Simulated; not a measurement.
# Al2Ni2, PBE: a self-consistent calculation at fixed positions

Program: an electronic-structure code (development build), plane waves with its own PAW datasets. The cell is a known structure type with other elements put in, at an estimated volume. It was generated, and needn't be a real material.

## Input

Lengths are in Å, energies in eV and positions fractional. Keys for the starting density, mixing and convergence are left out.

```yaml
crystal:
  lattice:
    - [3.808305, 0.0, 0.0]
    - [0.0, 3.808305, 0.0]
    - [0.0, 0.0, 3.852608]
  atoms:
    - { symbol: Al, position: [0.0, 0.5, 0.5] }
    - { symbol: Al, position: [0.5, 0.0, 0.5] }
    - { symbol: Ni, position: [0.0, 0.0, 0.0], spin: 1.32, spin_axis: [0.0, 0.0, 1.0] }
    - { symbol: Ni, position: [0.5, 0.5, 0.0], spin: 1.32, spin_axis: [0.76262, 0.0, 0.64684] }
kpoints:
  mp_grid: { grid: [5, 5, 5], shift: [0.0, 0.0, 0.0] }
magnetization:
  noncollinear: true
  spin_orbit: false
scf:
  occupations: { method: fermi_dirac, width: 0.0697 }
hamiltonian:
  pseudopotentials: { kind: paw }
  xc: pbe
basis:
  ecutwfc: 420
```

## Result

The moments were held by a constraint that the input above leaves out: spin_locking {"lock_directions": true}.

- Free energy: -12756.1134 eV per cell, -3189.0283 eV per atom (its zero depends on the PAW datasets)
- Energy extrapolated to zero smearing: -12756.0911 eV per cell
- Valence electrons: 42
- k-points at the start of the run: 18
- Spin: spinor wavefunctions, with every site's spin moment under 0.01 μB

Electrons near each atom are the smooth valence density's integral over a sphere (radii in Å: Al 1.40, Ni 1.38). The spheres may overlap, only waves up to 11 Å⁻¹ are summed, and the values aren't ionic charges.

| Atom | Electrons |
|---|---|
| Al 1 | 2.25 |
| Al 2 | 2.25 |
| Ni 3 | 17.65 |
| Ni 4 | 17.65 |

Long-wave Fourier components of the smooth valence density, as its integral over the cell times exp(-iG·r), in electrons:

| h k l | d, Å | Re | Im |
|---|---|---|---|
| 0 0 1 | 3.853 | 28.0 | 0.00 |
| 1 1 0 | 2.693 | 25.2 | 0.00 |
| 1 -1 0 | 2.693 | 25.2 | 0.00 |
| 1 1 1 | 2.207 | 22.4 | 0.00 |
| 1 1 -1 | 2.207 | 22.4 | 0.00 |
| 1 -1 1 | 2.207 | 22.4 | 0.00 |
| 1 -1 -1 | 2.207 | 22.4 | 0.00 |
| 0 0 2 | 1.926 | 19.9 | 0.00 |
| 0 2 0 | 1.904 | 19.7 | 0.00 |
| 2 0 0 | 1.904 | 19.7 | 0.00 |
| 0 2 1 | 1.707 | 18.4 | 0.00 |
| 0 2 -1 | 1.707 | 18.4 | 0.00 |
| 2 0 1 | 1.707 | 18.4 | 0.00 |
| 2 0 -1 | 1.707 | 18.4 | 0.00 |
